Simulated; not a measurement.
# Sr2O6NH3, r2SCAN: a self-consistent calculation at fixed positions

Program: an electronic-structure code (development build), plane waves with its own PAW datasets. The cell is strained, with displaced atoms. It was generated, and needn't be a real material.

## Input

Lengths are in Å, energies in eV and positions fractional. Keys for the starting density, mixing and convergence are left out.

```yaml
crystal:
  lattice:
    - [3.425975, 5.463741, 0.066568]
    - [-3.095335, 5.272846, -0.106023]
    - [0.093003, -0.012275, 3.563856]
  atoms:
    - { symbol: Sr, position: [0.660562, 0.672636, 0.994482] }
    - { symbol: Sr, position: [0.329294, 0.338114, 0.003802] }
    - { symbol: O, position: [0.998077, 0.1936, 0.010087] }
    - { symbol: O, position: [0.190919, 0.807854, 0.999461] }
    - { symbol: O, position: [0.812992, 0.003172, 0.992195] }
    - { symbol: "N", position: [0.004448, 0.997705, 0.997408] }
    - { symbol: O, position: [0.447639, 0.00386, 0.497314] }
    - { symbol: O, position: [0.007034, 0.540541, 0.492134] }
    - { symbol: O, position: [0.550863, 0.449714, 0.510438] }
    - { symbol: H, position: [0.304145, 0.002049, 0.498112] }
    - { symbol: H, position: [0.000639, 0.687272, 0.492051] }
    - { symbol: H, position: [0.690268, 0.303892, 0.497374] }
kpoints:
  mp_grid: { grid: [3, 4, 5], shift: [0.0, 0.0, 0.0] }
magnetization:
  spin_polarized: false
scf:
  occupations: { method: tetrahedron }
  lower_state_search: "off"
hamiltonian:
  pseudopotentials: { kind: paw }
  xc: r2scan
basis:
  ecutwfc: 500
```

## Result

- Free energy: -10958.1439 eV per cell, -913.1787 eV per atom (its zero depends on the PAW datasets)
- Valence electrons: 64
- k-points at the start of the run: 31
- Spin: not polarised

Electrons near each atom are the smooth valence density's integral over a sphere (radii in Å: Sr 1.40, O 0.95, N 1.02, H 0.66). The spheres may overlap, only waves up to 11 Å⁻¹ are summed, and the values aren't ionic charges.

| Atom | Electrons |
|---|---|
| Sr 1 | 8.09 |
| Sr 2 | 8.11 |
| O 3 | 6.21 |
| O 4 | 6.09 |
| O 5 | 6.12 |
| N 6 | 7.27 |
| O 7 | 5.93 |
| O 8 | 5.96 |
| O 9 | 5.93 |
| H 10 | 1.17 |
| H 11 | 1.34 |
| H 12 | 1.18 |

Long-wave Fourier components of the smooth valence density, as its integral over the cell times exp(-iG·r), in electrons:

| h k l | d, Å | Re | Im |
|---|---|---|---|
| 1 0 0 | 5.717 | 1.12 | -0.66 |
| 0 1 0 | 5.419 | 0.87 | -0.32 |
| 1 1 0 | 5.361 | 1.24 | -0.11 |
| 0 0 1 | 3.560 | 12.2 | 0.01 |
| 1 -1 0 | 3.253 | 6.85 | -0.88 |
| 2 1 0 | 3.215 | 7.25 | 2.37 |
| 1 0 1 | 3.080 | 9.53 | -0.62 |
| 1 2 0 | 3.056 | 6.86 | -1.62 |
| 0 1 -1 | 3.044 | 10.4 | 0.47 |
| 1 1 -1 | 2.979 | 10.3 | -0.67 |
| 1 0 -1 | 2.967 | 10.5 | 0.67 |
| 1 1 1 | 2.953 | 9.96 | 0.58 |
| 0 1 1 | 2.911 | 9.51 | 0.48 |
| 2 0 0 | 2.858 | 7.76 | -0.52 |

This state isn't known to be the ground state.
